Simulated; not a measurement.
# S4Ho2, a composed functional: a self-consistent calculation at fixed positions

Program: an electronic-structure code (development build), plane waves with its own PAW datasets. The cell is a known structure type with other elements put in, at an estimated volume. It was generated, and needn't be a real material.

## Input

Lengths are in Å, energies in eV and positions fractional. Keys for the starting density, mixing and convergence are left out.

```yaml
crystal:
  lattice:
    - [0.0, 3.902533, 3.902533]
    - [3.902533, 0.0, 3.902533]
    - [3.902533, 3.902533, 0.0]
  atoms:
    - { symbol: S, position: [0.625, 0.625, 0.625], spin: 0.0 }
    - { symbol: S, position: [0.125, 0.625, 0.625], spin: 0.0 }
    - { symbol: S, position: [0.625, 0.625, 0.125], spin: 0.0 }
    - { symbol: S, position: [0.625, 0.125, 0.625], spin: 0.0 }
    - { symbol: Ho, position: [0.0, 0.0, 0.0], spin: 4.0 }
    - { symbol: Ho, position: [0.25, 0.25, 0.25], spin: -4.0 }
kpoints:
  mp_grid: { grid: [4, 4, 4], shift: [0, 0, 0] }
magnetization:
  spin_polarized: true
scf:
  occupations: { method: gaussian, width: 0.093 }
hamiltonian:
  pseudopotentials: { kind: paw }
  xc: { exchange: pbe, correlation: pbe, exx: { coeff: 0.1 } }
basis:
  ecutwfc: 420
```

## Result

- Free energy: -26247.4609 eV per cell, -4374.5768 eV per atom (its zero depends on the PAW datasets)
- Energy extrapolated to zero smearing: -26247.4567 eV per cell
- Valence electrons: 66
- k-points at the start of the run: 8
- Spin: collinear
- Total spin moment of the cell: about -0.1 μB

Electrons near each atom are the smooth valence density's integral over a sphere (radii in Å: S 1.32, Ho 1.40). The spheres may overlap, only waves up to 11 Å⁻¹ are summed, and the values aren't ionic charges. The spin moments are the program's own, from other spheres that don't overlap.

| Atom | Electrons | Spin moment, μB |
|---|---|---|
| S 1 | 5.20 | -0.02 |
| S 2 | 5.20 | -0.02 |
| S 3 | 5.20 | -0.02 |
| S 4 | 5.20 | -0.02 |
| Ho 5 | 18.90 | 3.17 |
| Ho 6 | 18.90 | -3.18 |

Long-wave Fourier components of the smooth valence density, as its integral over the cell times exp(-iG·r), in electrons:

| h k l | d, Å | Re | Im |
|---|---|---|---|
| 0 0 1 | 4.506 | 10.8 | -10.8 |
| 0 1 0 | 4.506 | 10.8 | -10.8 |
| 1 0 0 | 4.506 | 10.8 | -10.8 |
| 1 1 1 | 4.506 | 10.8 | 10.8 |
| 0 1 -1 | 2.760 | 25.5 | 0.00 |
| 1 0 -1 | 2.760 | 25.5 | 0.00 |
| 1 1 2 | 2.760 | 25.5 | 0.00 |
| 1 2 1 | 2.760 | 25.5 | 0.00 |
| 1 -1 0 | 2.760 | 25.5 | 0.00 |
| 2 1 1 | 2.760 | 25.5 | 0.00 |
| 0 1 2 | 2.353 | 13.5 | 13.5 |
| 0 2 1 | 2.353 | 13.5 | 13.5 |
| 1 0 2 | 2.353 | 13.5 | 13.5 |
| 1 2 2 | 2.353 | 13.5 | -13.5 |

This state isn't known to be the ground state. An open f shell has many self-consistent states, and a run often ends in a higher one.
